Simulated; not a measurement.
# Ge4Pt4Se4, r2SCAN: a self-consistent calculation at fixed positions

Program: an electronic-structure code (development build), plane waves with its own PAW datasets. The cell is strained, with displaced atoms. It was generated, and needn't be a real material.

## Input

Lengths are in Å, energies in eV and positions fractional. Keys for the starting density, mixing and convergence are left out.

```yaml
crystal:
  lattice:
    - [6.152256, 0.031206, 0.020326]
    - [0.031501, 6.254742, -0.05404]
    - [0.020249, -0.053328, 6.191233]
  atoms:
    - { symbol: Ge, position: [0.356965, 0.213181, 0.552512] }
    - { symbol: Ge, position: [0.645136, 0.871788, 0.068257] }
    - { symbol: Ge, position: [0.08204, 0.124633, 0.050435] }
    - { symbol: Ge, position: [0.829061, 0.818736, 0.60398] }
    - { symbol: Pt, position: [0.984501, 0.757337, 0.990256] }
    - { symbol: Pt, position: [0.942274, 0.204646, 0.516095] }
    - { symbol: Pt, position: [0.500848, 0.762413, 0.464392] }
    - { symbol: Pt, position: [0.530521, 0.284993, 0.043234] }
    - { symbol: Se, position: [0.638928, 0.342736, 0.351093] }
    - { symbol: Se, position: [0.381068, 0.597185, 0.926153] }
    - { symbol: Se, position: [0.914782, 0.403865, 0.916306] }
    - { symbol: Se, position: [0.169266, 0.629735, 0.423627] }
kpoints:
  mp_grid: { grid: [3, 3, 3], shift: [0.0, 0.0, 0.0] }
magnetization:
  spin_polarized: false
scf:
  occupations: { method: fermi_dirac }
  lower_state_search: "off"
hamiltonian:
  pseudopotentials: { kind: paw }
  xc: r2scan
basis:
  ecutwfc: 500
```

## Result

- Free energy: -89269.1080 eV per cell, -7439.0923 eV per atom (its zero depends on the PAW datasets)
- Energy extrapolated to zero smearing: -89269.0379 eV per cell
- Valence electrons: 192
- k-points at the start of the run: 14
- Spin: not polarised

Electrons near each atom are the smooth valence density's integral over a sphere (radii in Å: Ge 1.40, Pt 1.40, Se 1.40). The spheres may overlap, only waves up to 11 Å⁻¹ are summed, and the values aren't ionic charges.

| Atom | Electrons |
|---|---|
| Ge 1 | 12.83 |
| Ge 2 | 13.13 |
| Ge 3 | 13.04 |
| Ge 4 | 13.15 |
| Pt 5 | 17.34 |
| Pt 6 | 17.08 |
| Pt 7 | 17.27 |
| Pt 8 | 17.53 |
| Se 9 | 16.01 |
| Se 10 | 15.25 |
| Se 11 | 15.47 |
| Se 12 | 15.24 |

Long-wave Fourier components of the smooth valence density, as the integral over the cell of the density times exp(-iG·r), in electrons:

| h k l | d, Å | Re | Im |
|---|---|---|---|
| 0 1 0 | 6.254 | -12.6 | -1.03 |
| 0 0 1 | 6.190 | 5.22 | -7.23 |
| 1 0 0 | 6.152 | 0.14 | 11.1 |
| 0 1 -1 | 4.438 | 0.45 | 2.26 |
| 1 1 0 | 4.408 | 11.2 | 9.78 |
| 1 0 1 | 4.378 | 9.53 | 19.2 |
| 1 -1 0 | 4.364 | 4.76 | 9.15 |
| 0 1 1 | 4.362 | -11.2 | -0.36 |
| 1 0 -1 | 4.349 | 4.85 | -10.6 |
| 1 1 -1 | 3.603 | -1.59 | 19.4 |
| 1 -1 1 | 3.595 | -1.48 | -5.16 |
| 1 1 1 | 3.578 | 3.25 | -5.04 |
| 1 -1 -1 | 3.539 | 11.0 | -20.9 |
| 0 2 0 | 3.127 | -54.8 | 3.69 |

This state isn't known to be the ground state.
